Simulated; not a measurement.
# Ag2S2, PBE with spin-orbit coupling: a self-consistent calculation at fixed positions

Program: an electronic-structure code (development build), plane waves with its own PAW datasets. The cell is a known structure type with other elements put in, at an estimated volume. It was generated, and needn't be a real material.

## Input

Lengths are in Å, energies in eV and positions fractional. Keys for the starting density, mixing and convergence are left out.

```yaml
crystal:
  lattice:
    - [1.69807, 2.941139, 0.0]
    - [-1.69807, 2.941139, 0.0]
    - [0.0, 0.0, 6.608152]
  atoms:
    - { symbol: Ag, position: [0.0, 0.0, 0.0] }
    - { symbol: Ag, position: [0.0, 0.0, 0.5] }
    - { symbol: S, position: [0.3333, 0.3334, 0.25] }
    - { symbol: S, position: [0.6666, 0.6667, 0.75] }
kpoints:
  mp_grid: { grid: [6, 6, 3], shift: [0.0, 0.0, 0.5] }
magnetization:
  noncollinear: true
  spin_orbit: true
scf:
  occupations: { method: fermi_dirac, width: 0.011 }
hamiltonian:
  pseudopotentials: { kind: paw_fr }
  xc: pbe
basis:
  ecutwfc: 420
```

## Result

- Free energy: -16988.7426 eV per cell, -4247.1857 eV per atom (its zero depends on the PAW datasets)
- Energy extrapolated to zero smearing: -16988.7414 eV per cell
- Valence electrons: 50
- k-points at the start of the run: 26
- Spin: spinor wavefunctions, with every site's spin moment under 0.01 μB

Electrons near each atom are the smooth valence density's integral over a sphere (radii in Å: Ag 1.40, S 1.32). The spheres may overlap, only waves up to 11 Å⁻¹ are summed, and the values aren't ionic charges.

| Atom | Electrons |
|---|---|
| Ag 1 | 18.15 |
| Ag 2 | 18.15 |
| S 3 | 5.37 |
| S 4 | 5.37 |

Long-wave Fourier components of the smooth valence density, as its integral over the cell times exp(-iG·r), in electrons:

| h k l | d, Å | Re | Im |
|---|---|---|---|
| 0 0 2 | 3.304 | 20.8 | 0.00 |
| 1 0 0 | 2.941 | 22.3 | 0.00 |
| 0 1 0 | 2.941 | 22.3 | 0.00 |
| 1 1 0 | 2.941 | 22.3 | 0.00 |
| 1 0 1 | 2.687 | -3.63 | 0.00 |
| 1 0 -1 | 2.687 | 3.63 | 0.00 |
| 0 1 1 | 2.687 | -3.63 | 0.00 |
| 0 1 -1 | 2.687 | 3.63 | 0.00 |
| 1 1 1 | 2.687 | 3.63 | 0.00 |
| 1 1 -1 | 2.687 | -3.63 | 0.00 |
| 0 1 2 | 2.197 | 20.0 | 0.00 |
| 0 1 -2 | 2.197 | 20.0 | 0.00 |
| 1 0 2 | 2.197 | 20.0 | 0.00 |
| 1 0 -2 | 2.197 | 20.0 | 0.00 |

This state isn't known to be the ground state.
